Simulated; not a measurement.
# Hg8I4O4, r2SCAN: a self-consistent calculation at fixed positions

Program: an electronic-structure code (development build), plane waves with its own PAW datasets. The cell is a known structure type with other elements put in, at an estimated volume, with no exact symmetry. It was generated, and needn't be a real material.

## Input

Lengths are in Å, energies in eV and positions fractional. Keys for the starting density, mixing and convergence are left out.

```yaml
crystal:
  lattice:
    - [0.10189903, 6.84261388, -0.10228204]
    - [8.54355059, -3.29283424, -0.17293048]
    - [1.48395973, 0.11585587, -6.50258132]
  atoms:
    - { symbol: Hg, position: [0.75387, 0.852833, 0.793294] }
    - { symbol: Hg, position: [0.92798, 0.137262, 0.728197] }
    - { symbol: Hg, position: [0.243951, 0.148148, 0.226064] }
    - { symbol: Hg, position: [0.101751, 0.870849, 0.249338] }
    - { symbol: Hg, position: [0.339888, 0.49295, 0.773659] }
    - { symbol: Hg, position: [0.868646, 0.506649, 0.698461] }
    - { symbol: Hg, position: [0.66534, 0.498864, 0.212746] }
    - { symbol: Hg, position: [0.148495, 0.477704, 0.301345] }
    - { symbol: I, position: [0.461218, 0.240291, 0.67956] }
    - { symbol: I, position: [0.228424, 0.753166, 0.810347] }
    - { symbol: I, position: [0.517577, 0.740006, 0.327599] }
    - { symbol: I, position: [0.788404, 0.243606, 0.178167] }
    - { symbol: O, position: [0.644338, 0.593463, 0.860301] }
    - { symbol: O, position: [0.045668, 0.407255, 0.627945] }
    - { symbol: O, position: [0.334446, 0.399659, 0.151034] }
    - { symbol: O, position: [0.943034, 0.591971, 0.347406] }
kpoints:
  mp_grid: { grid: [3, 2, 3], shift: [0.0, 0.5, 0.0] }
magnetization:
  spin_polarized: false
scf:
  occupations: { method: gaussian, width: 0.0837 }
  lower_state_search: "off"
hamiltonian:
  pseudopotentials: { kind: paw }
  xc: r2scan
basis:
  ecutwfc: 500
```

## Result

- Free energy: -143000.9512 eV per cell, -8937.5595 eV per atom (its zero depends on the PAW datasets)
- Energy extrapolated to zero smearing: -143000.9512 eV per cell
- Valence electrons: 252
- k-points at the start of the run: 9
- Spin: not polarised

Electrons near each atom are the smooth valence density's integral over a sphere (radii in Å: Hg 1.40, I 1.40, O 0.95). The spheres may overlap, only waves up to 11 Å⁻¹ are summed, and the values aren't ionic charges.

| Atom | Electrons |
|---|---|
| Hg 1 | 18.66 |
| Hg 2 | 18.64 |
| Hg 3 | 18.74 |
| Hg 4 | 18.64 |
| Hg 5 | 18.62 |
| Hg 6 | 18.92 |
| Hg 7 | 18.64 |
| Hg 8 | 18.91 |
| I 9 | 15.12 |
| I 10 | 15.14 |
| I 11 | 15.14 |
| I 12 | 15.15 |
| O 13 | 5.61 |
| O 14 | 5.79 |
| O 15 | 5.69 |
| O 16 | 5.66 |

Long-wave Fourier components of the smooth valence density, as the integral over the cell of the density times exp(-iG·r), in electrons:

| h k l | d, Å | Re | Im |
|---|---|---|---|
| 0 1 0 | 8.328 | -45.2 | -3.67 |
| 0 0 1 | 6.460 | -1.04 | -0.46 |
| 1 0 0 | 6.376 | 16.0 | -6.00 |
| 1 -1 0 | 6.277 | 14.4 | 3.17 |
| 0 1 1 | 5.853 | 3.15 | 3.34 |
| 1 0 1 | 4.841 | -28.6 | 3.89 |
| 1 -1 -1 | 4.660 | 37.3 | -2.54 |
| 0 1 -1 | 4.585 | 11.8 | 2.00 |
| 1 -1 1 | 4.358 | -13.7 | -2.90 |
| 1 1 0 | 4.358 | 10.0 | -5.48 |
| 1 0 -1 | 4.285 | 12.7 | 3.79 |
| 1 -2 0 | 4.264 | 18.4 | -1.13 |
| 0 2 0 | 4.164 | 6.47 | 1.24 |
| 1 1 1 | 4.031 | -9.68 | -1.03 |

This state isn't known to be the ground state.
